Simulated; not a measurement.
# Zn2Na2Sb2, PBE: a self-consistent calculation at fixed positions

Program: an electronic-structure code (development build), plane waves with its own PAW datasets. The cell is strained, with displaced atoms. It was generated, and needn't be a real material.

## Input

Lengths are in Å, energies in eV and positions fractional. Keys for the starting density, mixing and convergence are left out.

```yaml
crystal:
  lattice:
    - [4.60252, 0.068446, 0.050136]
    - [0.068446, 4.322527, 0.003737]
    - [0.084576, 0.006304, 7.690505]
  atoms:
    - { symbol: Zn, position: [0.742473, 0.27348, 0.503024] }
    - { symbol: Zn, position: [0.266222, 0.771406, 0.499873] }
    - { symbol: Na, position: [0.258828, 0.267692, 0.165796] }
    - { symbol: Na, position: [0.75171, 0.759761, 0.861838] }
    - { symbol: Sb, position: [0.251779, 0.239223, 0.730428] }
    - { symbol: Sb, position: [0.745983, 0.743588, 0.275431] }
kpoints:
  mp_grid: { grid: [4, 4, 3], shift: [0.0, 0.0, 0.0] }
magnetization:
  spin_polarized: false
scf:
  occupations: { method: fermi_dirac, width: 0.0879 }
  lower_state_search: "off"
hamiltonian:
  pseudopotentials: { kind: paw }
  xc: pbe
basis:
  ecutwfc: 420
```

## Result

- Free energy: -22581.4607 eV per cell, -3763.5768 eV per atom (its zero depends on the PAW datasets)
- Energy extrapolated to zero smearing: -22581.4448 eV per cell
- Valence electrons: 72
- k-points at the start of the run: 26
- Spin: not polarised

Electrons near each atom are the smooth valence density's integral over a sphere (radii in Å: Zn 1.40, Na 1.40, Sb 1.40). The spheres may overlap, only waves up to 11 Å⁻¹ are summed, and the values aren't ionic charges.

| Atom | Electrons |
|---|---|
| Zn 1 | 11.12 |
| Zn 2 | 11.12 |
| Na 3 | 8.22 |
| Na 4 | 8.22 |
| Sb 5 | 13.14 |
| Sb 6 | 13.18 |

Long-wave Fourier components of the smooth valence density, as the integral over the cell of the density times exp(-iG·r), in electrons:

| h k l | d, Å | Re | Im |
|---|---|---|---|
| 0 0 1 | 7.689 | -16.7 | -0.56 |
| 1 0 0 | 4.600 | -2.27 | 0.05 |
| 0 1 0 | 4.321 | -0.19 | 0.07 |
| 1 0 1 | 3.986 | 10.8 | 1.17 |
| 1 0 -1 | 3.910 | -8.00 | 0.06 |
| 0 0 2 | 3.845 | -6.38 | 1.24 |
| 0 1 1 | 3.769 | 9.36 | 2.77 |
| 0 1 -1 | 3.765 | -9.39 | -1.50 |
| 1 1 0 | 3.199 | -15.1 | -2.45 |
| 1 -1 0 | 3.102 | 14.6 | -2.09 |
| 1 0 2 | 2.982 | -17.6 | 2.72 |
| 1 1 1 | 2.970 | -21.1 | 4.51 |
| 1 1 -1 | 2.937 | -22.0 | 3.09 |
| 1 0 -2 | 2.919 | 15.9 | 1.98 |

This state isn't known to be the ground state.
